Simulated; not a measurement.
# Li2IrF12, PBE: a self-consistent calculation at fixed positions

Program: an electronic-structure code (development build), plane waves with its own PAW datasets. The cell is a crystal's, with a point defect. It was generated, and needn't be a real material.

## Input

Lengths are in Å, energies in eV and positions fractional. Keys for the starting density, mixing and convergence are left out.

```yaml
crystal:
  lattice:
    - [4.915687, 2.84526, -4.410243]
    - [-2.454738, 4.287339, 0.015977]
    - [2.456968, 1.446953, 4.424919]
  atoms:
    - { symbol: Li, position: [0.991019, 0.481053, 0.493921] }
    - { symbol: Li, position: [0.520234, 0.011192, 0.020217] }
    - { symbol: Ir, position: [0.494972, 0.487248, 0.504966] }
    - { symbol: F, position: [0.23653, 0.127941, 0.993693] }
    - { symbol: F, position: [0.72419, 0.652198, 0.490655] }
    - { symbol: F, position: [0.41883, 0.684719, 0.199329] }
    - { symbol: F, position: [0.957763, 0.210381, 0.691926] }
    - { symbol: F, position: [0.065266, 0.680878, 0.820805] }
    - { symbol: F, position: [0.572559, 0.193277, 0.326455] }
    - { symbol: F, position: [0.270309, 0.363933, 0.513489] }
    - { symbol: F, position: [0.77691, 0.883579, 0.998898] }
    - { symbol: F, position: [0.049918, 0.821688, 0.310826] }
    - { symbol: F, position: [0.560248, 0.31124, 0.802353] }
    - { symbol: F, position: [0.429061, 0.782407, 0.667569] }
    - { symbol: F, position: [0.933056, 0.280887, 0.181537] }
kpoints:
  mp_grid: { grid: [3, 4, 4], shift: [0.5, 0.5, 0.0] }
magnetization:
  spin_polarized: false
scf:
  occupations: { method: fermi_dirac }
  lower_state_search: "off"
hamiltonian:
  pseudopotentials: { kind: paw }
  xc: pbe
basis:
  ecutwfc: 420
```

## Result

- Free energy: -22027.3412 eV per cell, -1468.4894 eV per atom (its zero depends on the PAW datasets)
- Energy extrapolated to zero smearing: -22026.8704 eV per cell
- Valence electrons: 107
- k-points at the start of the run: 24
- Spin: not polarised

Electrons near each atom are the smooth valence density's integral over a sphere (radii in Å: Li 1.40, Ir 1.40, F 0.96). The spheres may overlap, only waves up to 11 Å⁻¹ are summed, and the values aren't ionic charges.

| Atom | Electrons |
|---|---|
| Li 1 | 4.09 |
| Li 2 | 3.61 |
| Ir 3 | 17.75 |
| F 4 | 6.41 |
| F 5 | 6.69 |
| F 6 | 6.68 |
| F 7 | 6.43 |
| F 8 | 6.37 |
| F 9 | 6.73 |
| F 10 | 6.78 |
| F 11 | 6.42 |
| F 12 | 6.38 |
| F 13 | 6.75 |
| F 14 | 6.76 |
| F 15 | 6.38 |

Long-wave Fourier components of the smooth valence density, as its integral over the cell times exp(-iG·r), in electrons:

| h k l | d, Å | Re | Im |
|---|---|---|---|
| 1 0 0 | 7.163 | -13.9 | -1.07 |
| 0 0 1 | 5.244 | -14.6 | 0.34 |
| 0 1 0 | 4.940 | -12.7 | -2.10 |
| 1 0 -1 | 4.420 | 11.7 | 0.67 |
| 1 1 0 | 4.072 | 11.7 | 2.28 |
| 1 0 1 | 4.064 | 15.2 | 0.18 |
| 1 -1 0 | 4.062 | 11.7 | 1.96 |
| 0 1 1 | 3.613 | 26.0 | -3.41 |
| 2 0 0 | 3.582 | 24.6 | 1.50 |
| 0 1 -1 | 3.579 | 23.1 | 3.15 |
| 1 -1 -1 | 3.305 | -11.4 | -0.88 |
| 1 1 -1 | 3.284 | -9.96 | 2.40 |
| 1 1 1 | 3.152 | -8.74 | -1.13 |
| 1 -1 1 | 3.125 | -10.6 | 0.21 |

This state isn't known to be the ground state.
